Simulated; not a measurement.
# CoI2, a composed functional: a self-consistent calculation at fixed positions

Program: an electronic-structure code (development build), plane waves with its own PAW datasets. The cell is strained, with displaced atoms. It was generated, and needn't be a real material.

## Input

Lengths are in Å, energies in eV and positions fractional. Keys for the starting density, mixing and convergence are left out.

```yaml
crystal:
  lattice:
    - [1.987102, 3.430651, -0.021829]
    - [-1.969521, 3.420501, -0.046931]
    - [0.042153, -0.066665, 6.546975]
  atoms:
    - { symbol: Co, position: [0.99036, 0.995626, 0.01128] }
    - { symbol: I, position: [0.351645, 0.334206, 0.256753] }
    - { symbol: I, position: [0.631723, 0.7183, 0.74934] }
kpoints:
  mp_grid: { grid: [5, 5, 3], shift: [0.5, 0.5, 0.5] }
magnetization:
  spin_polarized: false
scf:
  occupations: { method: cold, width: 0.077 }
  lower_state_search: "off"
hamiltonian:
  pseudopotentials: { kind: paw }
  xc: { exchange: r2scan, correlation: pbesol }
basis:
  ecutwfc: 500
```

## Result

- Free energy: -20210.8798 eV per cell, -6736.9599 eV per atom (its zero depends on the PAW datasets)
- Energy extrapolated to zero smearing: -20210.8796 eV per cell
- Valence electrons: 51
- k-points at the start of the run: 38
- Spin: not polarised

Electrons near each atom are the smooth valence density's integral over a sphere (radii in Å: Co 1.39, I 1.40). The spheres may overlap, only waves up to 11 Å⁻¹ are summed, and the values aren't ionic charges.

| Atom | Electrons |
|---|---|
| Co 1 | 16.10 |
| I 2 | 15.09 |
| I 3 | 15.08 |

Long-wave Fourier components of the smooth valence density, as the integral over the cell of the density times exp(-iG·r), in electrons:

| h k l | d, Å | Re | Im |
|---|---|---|---|
| 0 0 1 | 6.546 | 15.0 | -1.08 |
| 1 0 0 | 3.434 | -0.98 | 0.06 |
| 1 1 0 | 3.425 | 2.29 | 2.42 |
| 0 1 0 | 3.418 | 5.46 | 1.67 |
| 0 0 2 | 3.273 | -8.69 | -1.03 |
| 1 1 -1 | 3.060 | -5.06 | 3.69 |
| 0 1 -1 | 3.057 | 31.7 | -1.53 |
| 1 0 1 | 3.042 | -2.81 | -0.65 |
| 1 0 -1 | 3.040 | 28.5 | 2.81 |
| 1 1 1 | 3.010 | 30.2 | -2.12 |
| 0 1 1 | 3.004 | -5.85 | 2.91 |
| 1 1 -2 | 2.390 | 19.2 | 1.89 |
| 0 1 -2 | 2.389 | 15.8 | 1.25 |
| 1 0 2 | 2.370 | 21.6 | -0.74 |

This state isn't known to be the ground state. Spin polarisation was switched off, and a magnetic state may lie much lower.
